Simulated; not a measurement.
# Sb2Tl4Hf2S8, PBE: a self-consistent calculation at fixed positions

Program: an electronic-structure code (development build), plane waves with its own PAW datasets. The cell is a known structure type with other elements put in, then strained and with its atoms displaced. It was generated, and needn't be a real material.

## Input

Lengths are in Å, energies in eV and positions fractional. Keys for the starting density, mixing and convergence are left out.

```yaml
crystal:
  lattice:
    - [0.032414, 8.3057, -0.224456]
    - [7.602836, -4.122342, -0.058942]
    - [2.323951, 0.183297, -6.47542]
  atoms:
    - { symbol: Sb, position: [0.652792, 0.973611, 0.750371] }
    - { symbol: Sb, position: [0.346202, 0.009637, 0.248113] }
    - { symbol: Tl, position: [0.621237, 0.488214, 0.831644] }
    - { symbol: Tl, position: [0.176877, 0.508696, 0.72776] }
    - { symbol: Tl, position: [0.395637, 0.529131, 0.235837] }
    - { symbol: Tl, position: [0.858276, 0.490375, 0.285651] }
    - { symbol: Hf, position: [0.125454, 0.002986, 0.742674] }
    - { symbol: Hf, position: [0.83399, 0.979401, 0.238132] }
    - { symbol: S, position: [0.178221, 0.188107, 0.992196] }
    - { symbol: S, position: [0.011369, 0.729857, 0.509153] }
    - { symbol: S, position: [0.799568, 0.781002, 0.008374] }
    - { symbol: S, position: [0.996926, 0.16213, 0.528557] }
    - { symbol: S, position: [0.463117, 0.204088, 0.516701] }
    - { symbol: S, position: [0.192045, 0.757277, 0.997582] }
    - { symbol: S, position: [0.553961, 0.760648, 0.516739] }
    - { symbol: S, position: [0.736864, 0.19404, 0.037415] }
kpoints:
  mp_grid: { grid: [3, 3, 3], shift: [0.0, 0.5, 0.0] }
magnetization:
  spin_polarized: false
scf:
  occupations: { method: cold, width: 0.2414 }
  lower_state_search: "off"
hamiltonian:
  pseudopotentials: { kind: paw }
  xc: pbe
basis:
  ecutwfc: 420
```

## Result

- Free energy: -97413.2727 eV per cell, -6088.3295 eV per atom (its zero depends on the PAW datasets)
- Energy extrapolated to zero smearing: -97413.2442 eV per cell
- Valence electrons: 182
- k-points at the start of the run: 14
- Spin: not polarised

Electrons near each atom are the smooth valence density's integral over a sphere (radii in Å: Sb 1.40, Tl 1.40, Hf 1.40, S 1.32). The spheres may overlap, only waves up to 11 Å⁻¹ are summed, and the values aren't ionic charges.

| Atom | Electrons |
|---|---|
| Sb 1 | 12.86 |
| Sb 2 | 12.81 |
| Tl 3 | 11.20 |
| Tl 4 | 11.22 |
| Tl 5 | 11.17 |
| Tl 6 | 11.25 |
| Hf 7 | 23.90 |
| Hf 8 | 23.86 |
| S 9 | 5.34 |
| S 10 | 5.22 |
| S 11 | 5.40 |
| S 12 | 5.42 |
| S 13 | 5.24 |
| S 14 | 5.24 |
| S 15 | 5.39 |
| S 16 | 5.28 |

Long-wave Fourier components of the smooth valence density, as its integral over the cell times exp(-iG·r), in electrons:

| h k l | d, Å | Re | Im |
|---|---|---|---|
| 1 -1 0 | 7.203 | 24.1 | 2.56 |
| 1 0 0 | 7.131 | 14.2 | 3.99 |
| 0 1 0 | 7.113 | 37.4 | 6.72 |
| 0 0 1 | 6.415 | 3.30 | -0.02 |
| 0 1 1 | 5.941 | 1.29 | 1.22 |
| 1 0 1 | 5.417 | 19.1 | 9.28 |
| 1 -1 -1 | 5.148 | -4.84 | -6.54 |
| 1 -1 1 | 4.498 | 13.6 | 4.84 |
| 1 0 -1 | 4.309 | -21.7 | -0.13 |
| 2 -1 0 | 4.148 | -13.3 | -3.16 |
| 1 1 1 | 4.143 | 20.5 | 5.62 |
| 1 -2 0 | 4.137 | 22.0 | 2.26 |
| 1 1 0 | 4.097 | 13.5 | 4.86 |
| 0 1 -1 | 4.089 | -1.89 | -1.22 |

This state isn't known to be the ground state.
